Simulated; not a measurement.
# Rh, PBE: a self-consistent calculation at fixed positions

Program: an electronic-structure code (development build), plane waves with its own PAW datasets. The system is an isolated atom, molecule or cluster in a periodic box.

## Input

Lengths are in Å, energies in eV and positions fractional. Keys for the starting density, mixing and convergence are left out.

```yaml
crystal:
  lattice:
    - [11.055007, 0.0, 0.0]
    - [0.0, 10.346759, 0.0]
    - [0.0, 0.0, 8.950003]
  atoms:
    - { symbol: Rh, position: [0.39097, 0.587371, 0.115784] }
kpoints:
  mp_grid: { grid: [1, 1, 1], shift: [0.0, 0.0, 0.0] }
magnetization:
  spin_polarized: false
scf:
  occupations: { method: methfessel_paxton, width: 0.1131 }
  lower_state_search: "off"
hamiltonian:
  pseudopotentials: { kind: paw }
  xc: pbe
basis:
  ecutwfc: 420
```

## Result

- Free energy: -6396.5699 eV per cell, -6396.5699 eV per atom (its zero depends on the PAW datasets)
- Energy extrapolated to zero smearing: -6396.5621 eV per cell
- Valence electrons: 17
- k-points at the start of the run: 1
- Spin: not polarised

Electrons near each atom are the smooth valence density's integral over a sphere (radii in Å: Rh 1.40). The spheres may overlap, only waves up to 11 Å⁻¹ are summed, and the values aren't ionic charges.

| Atom | Electrons |
|---|---|
| Rh 1 | 15.83 |

Long-wave Fourier components of the smooth valence density, as its integral over the cell times exp(-iG·r), in electrons:

| h k l | d, Å | Re | Im |
|---|---|---|---|
| 1 0 0 | 11.055 | -12.7 | -10.4 |
| 0 1 0 | 10.347 | -13.9 | 8.50 |
| 0 0 1 | 8.950 | 12.0 | -10.7 |
| 1 1 0 | 7.554 | 15.6 | 2.13 |
| 1 -1 0 | 7.554 | 5.19 | 14.8 |
| 1 0 1 | 6.956 | -15.5 | 0.66 |
| 1 0 -1 | 6.956 | -2.44 | -15.3 |
| 0 1 1 | 6.769 | -4.47 | 14.7 |
| 0 1 -1 | 6.769 | -15.2 | -2.74 |
| 1 1 1 | 5.773 | 12.4 | -8.30 |
| 1 1 -1 | 5.773 | 9.67 | 11.3 |
| 1 -1 1 | 5.773 | 13.0 | 7.22 |
| 1 -1 -1 | 5.773 | -5.67 | 13.8 |
| 2 0 0 | 5.527 | 2.93 | 14.4 |

This state isn't known to be the ground state.
